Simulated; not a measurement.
# In4Ni2S8, PBE: a self-consistent calculation at fixed positions

Program: an electronic-structure code (development build), plane waves with its own PAW datasets. The cell is strained, with displaced atoms. It was generated, and needn't be a real material.

## Input

Lengths are in Å, energies in eV and positions fractional. Keys for the starting density, mixing and convergence are left out.

```yaml
crystal:
  lattice:
    - [0.055371, 5.255448, 5.225656]
    - [5.315787, 0.002269, 5.278758]
    - [5.338256, 5.331018, -0.020199]
  atoms:
    - { symbol: In, position: [0.616047, 0.644401, 0.612658] }
    - { symbol: In, position: [0.119022, 0.612728, 0.617201] }
    - { symbol: In, position: [0.624852, 0.643427, 0.100328] }
    - { symbol: In, position: [0.59697, 0.117843, 0.667524] }
    - { symbol: Ni, position: [0.965476, 0.997609, 0.02168] }
    - { symbol: Ni, position: [0.247912, 0.272642, 0.275902] }
    - { symbol: S, position: [0.388927, 0.417473, 0.375188] }
    - { symbol: S, position: [0.393252, 0.865604, 0.869712] }
    - { symbol: S, position: [0.365312, 0.406905, 0.842006] }
    - { symbol: S, position: [0.86594, 0.402396, 0.881404] }
    - { symbol: S, position: [0.896649, 0.348573, 0.369748] }
    - { symbol: S, position: [0.874049, 0.860091, 0.858874] }
    - { symbol: S, position: [0.339566, 0.8272, 0.446581] }
    - { symbol: S, position: [0.82476, 0.863636, 0.420039] }
kpoints:
  mp_grid: { grid: [3, 3, 3], shift: [0.0, 0.5, 0.5] }
magnetization:
  spin_polarized: false
scf:
  occupations: { method: fermi_dirac }
  lower_state_search: "off"
hamiltonian:
  pseudopotentials: { kind: paw }
  xc: pbe
basis:
  ecutwfc: 420
```

## Result

- Free energy: -41288.7375 eV per cell, -2949.1955 eV per atom (its zero depends on the PAW datasets)
- Energy extrapolated to zero smearing: -41288.4855 eV per cell
- Valence electrons: 136
- k-points at the start of the run: 14
- Spin: not polarised

Electrons near each atom are the smooth valence density's integral over a sphere (radii in Å: In 1.40, Ni 1.38, S 1.32). The spheres may overlap, only waves up to 11 Å⁻¹ are summed, and the values aren't ionic charges.

| Atom | Electrons |
|---|---|
| In 1 | 11.70 |
| In 2 | 11.81 |
| In 3 | 11.63 |
| In 4 | 11.55 |
| Ni 5 | 17.15 |
| Ni 6 | 17.31 |
| S 7 | 5.48 |
| S 8 | 5.46 |
| S 9 | 5.36 |
| S 10 | 5.40 |
| S 11 | 5.29 |
| S 12 | 5.42 |
| S 13 | 5.44 |
| S 14 | 5.48 |

Long-wave Fourier components of the smooth valence density, as its integral over the cell times exp(-iG·r), in electrons:

| h k l | d, Å | Re | Im |
|---|---|---|---|
| 0 0 1 | 6.147 | -2.41 | 2.87 |
| 1 1 1 | 6.116 | 3.86 | -1.80 |
| 0 1 0 | 6.113 | -2.99 | 4.45 |
| 1 0 0 | 6.031 | -1.09 | 1.37 |
| 0 1 1 | 5.299 | -0.24 | 2.61 |
| 1 0 1 | 5.291 | -0.57 | 3.69 |
| 1 1 0 | 5.262 | -3.99 | 5.46 |
| 1 1 2 | 3.772 | 27.9 | -12.3 |
| 0 1 -1 | 3.757 | 31.3 | -1.53 |
| 1 2 1 | 3.746 | 29.0 | -0.18 |
| 1 0 -1 | 3.722 | 27.6 | 14.4 |
| 1 -1 0 | 3.717 | 28.9 | 10.3 |
| 2 1 1 | 3.705 | 28.3 | 3.79 |
| 1 0 2 | 3.213 | 27.6 | 23.4 |

This state isn't known to be the ground state.
